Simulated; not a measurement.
# Se2CeRb, PBE0: a self-consistent calculation at fixed positions

Program: an electronic-structure code (development build), plane waves with its own PAW datasets. The cell matches entry 4318770 of the Crystallography Open Database, at 1.027 times its volume per atom.

## Input

Lengths are in Å, energies in eV and positions fractional. Keys for the starting density, mixing and convergence are left out.

```yaml
crystal:
  lattice:
    - [2.213357, 3.833644, 0.0]
    - [-2.213357, 3.833644, 0.0]
    - [-2.213357, 1.277878, 7.95617]
  atoms:
    - { symbol: Se, position: [0.2345, 0.531, 0.7035], spin: 0.6 }
    - { symbol: Se, position: [0.7655, 0.469, 0.2965], spin: 0.6 }
    - { symbol: Ce, position: [0.5, 0.0, 0.5], spin: -2.0 }
    - { symbol: Rb, position: [0.0, 0.0, 0.0], spin: 0.6 }
kpoints:
  mp_grid: { grid: [3, 3, 1], shift: [0, 0, 0] }
magnetization:
  spin_polarized: true
scf:
  occupations: { method: gaussian, width: 0.0123 }
hamiltonian:
  pseudopotentials: { kind: paw }
  xc: pbe0
basis:
  ecutwfc: 420
```

## Result

The hybrid ran on the mesh above. Its free energy and density were then corrected to a 5×5×3 mesh, by adding the change that a PBE run showed between the two meshes.

- Free energy: -20796.3346 eV per cell, -5199.0837 eV per atom (its zero depends on the PAW datasets)
- Valence electrons: 53
- k-points at the start of the run: 4
- Spin: collinear
- Total spin moment of the cell: about -1.0 μB

Electrons near each atom are the smooth valence density's integral over a sphere (radii in Å: Se 1.40, Ce 1.40, Rb 1.40). The spheres may overlap, only waves up to 11 Å⁻¹ are summed, and the values aren't ionic charges. The spin moments are the program's own, from other spheres that don't overlap.

| Atom | Electrons | Spin moment, μB |
|---|---|---|
| Se 1 | 15.12 | 0.01 |
| Se 2 | 15.12 | 0.01 |
| Ce 3 | 9.20 | -1.00 |
| Rb 4 | 7.48 | 0.00 |

Long-wave Fourier components of the smooth valence density, as its integral over the cell times exp(-iG·r), in electrons:

| h k l | d, Å | Re | Im |
|---|---|---|---|
| 0 0 1 | 7.956 | -11.1 | 0.00 |
| 0 0 2 | 3.978 | -9.24 | 0.00 |
| 1 1 0 | 3.785 | 1.60 | 0.00 |
| 0 1 1 | 3.785 | 1.59 | 0.00 |
| 1 0 0 | 3.785 | 1.60 | 0.00 |
| 0 1 0 | 3.650 | -13.0 | 0.00 |
| 1 1 1 | 3.650 | -13.0 | 0.00 |
| 1 0 -1 | 3.650 | -13.0 | 0.00 |
| 1 1 -1 | 3.225 | 30.9 | 0.00 |
| 0 1 2 | 3.225 | 30.9 | 0.00 |
| 1 0 1 | 3.225 | 30.9 | 0.00 |
| 0 1 -1 | 2.989 | 9.83 | 0.00 |
| 1 0 -2 | 2.989 | 9.83 | 0.00 |
| 1 1 2 | 2.989 | 9.83 | 0.00 |

This state isn't known to be the ground state. A hybrid can settle in a wrong state on a partly filled d or f shell, so these values are doubtful.
